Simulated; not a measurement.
# NiGa7P8, PBEsol: a self-consistent calculation at fixed positions

Program: an electronic-structure code (development build), plane waves with its own PAW datasets. The cell is a crystal's, with a point defect. It was generated, and needn't be a real material.

## Input

Lengths are in Å, energies in eV and positions fractional. Keys for the starting density, mixing and convergence are left out.

```yaml
crystal:
  lattice:
    - [0.0, 5.46118179, 5.46118179]
    - [5.46118179, 0.0, 5.46118179]
    - [5.46118179, 5.46118179, 0.0]
  atoms:
    - { symbol: Ni, position: [0.0, 0.0, 0.0], spin: 3.0 }
    - { symbol: Ga, position: [0.0, 0.0, 0.5] }
    - { symbol: Ga, position: [0.0, 0.5, 0.0] }
    - { symbol: Ga, position: [0.0, 0.5, 0.5] }
    - { symbol: Ga, position: [0.5, 0.0, 0.0] }
    - { symbol: Ga, position: [0.5, 0.0, 0.5] }
    - { symbol: Ga, position: [0.5, 0.5, 0.0] }
    - { symbol: Ga, position: [0.5, 0.5, 0.5] }
    - { symbol: P, position: [0.125, 0.125, 0.125] }
    - { symbol: P, position: [0.125, 0.125, 0.625] }
    - { symbol: P, position: [0.125, 0.625, 0.125] }
    - { symbol: P, position: [0.125, 0.625, 0.625] }
    - { symbol: P, position: [0.625, 0.125, 0.125] }
    - { symbol: P, position: [0.625, 0.125, 0.625] }
    - { symbol: P, position: [0.625, 0.625, 0.125] }
    - { symbol: P, position: [0.625, 0.625, 0.625] }
kpoints:
  mp_grid: { grid: [3, 3, 3], shift: [0.0, 0.0, 0.0] }
magnetization:
  spin_polarized: true
scf:
  occupations: { method: fermi_dirac }
hamiltonian:
  pseudopotentials: { kind: paw }
  xc: pbesol
basis:
  ecutwfc: 420
```

## Result

- Free energy: -37932.5452 eV per cell, -2370.7841 eV per atom (its zero depends on the PAW datasets)
- Energy extrapolated to zero smearing: -37932.5071 eV per cell
- Valence electrons: 149
- k-points at the start of the run: 4
- Spin: collinear, with every site's spin moment under 0.01 μB

Electrons near each atom are the smooth valence density's integral over a sphere (radii in Å: Ni 1.38, Ga 1.40, P 1.39). The spheres may overlap, only waves up to 11 Å⁻¹ are summed, and the values aren't ionic charges.

| Atom | Electrons |
|---|---|
| Ni 1 | 17.62 |
| Ga 2 | 12.34 |
| Ga 3 | 12.34 |
| Ga 4 | 12.34 |
| Ga 5 | 12.34 |
| Ga 6 | 12.34 |
| Ga 7 | 12.34 |
| Ga 8 | 12.34 |
| P 9 | 4.55 |
| P 10 | 4.55 |
| P 11 | 4.55 |
| P 12 | 4.63 |
| P 13 | 4.55 |
| P 14 | 4.63 |
| P 15 | 4.63 |
| P 16 | 4.63 |

Long-wave Fourier components of the smooth valence density, as its integral over the cell times exp(-iG·r), in electrons:

| h k l | d, Å | Re | Im |
|---|---|---|---|
| 0 1 0 | 6.306 | 5.03 | 0.00 |
| 1 0 0 | 6.306 | 5.03 | 0.00 |
| 1 1 1 | 6.306 | 5.03 | 0.00 |
| 0 0 1 | 6.306 | 5.03 | 0.00 |
| 0 1 1 | 5.461 | 5.00 | 0.00 |
| 1 0 1 | 5.461 | 5.00 | 0.00 |
| 1 1 0 | 5.461 | 5.00 | 0.00 |
| 0 1 -1 | 3.862 | 4.84 | 0.00 |
| 1 0 -1 | 3.862 | 4.84 | 0.00 |
| 1 1 2 | 3.862 | 4.84 | 0.00 |
| 1 2 1 | 3.862 | 4.84 | 0.00 |
| 1 -1 0 | 3.862 | 4.84 | 0.00 |
| 2 1 1 | 3.862 | 4.84 | 0.00 |
| 2 2 1 | 3.293 | 4.67 | -0.07 |

This state isn't known to be the ground state.
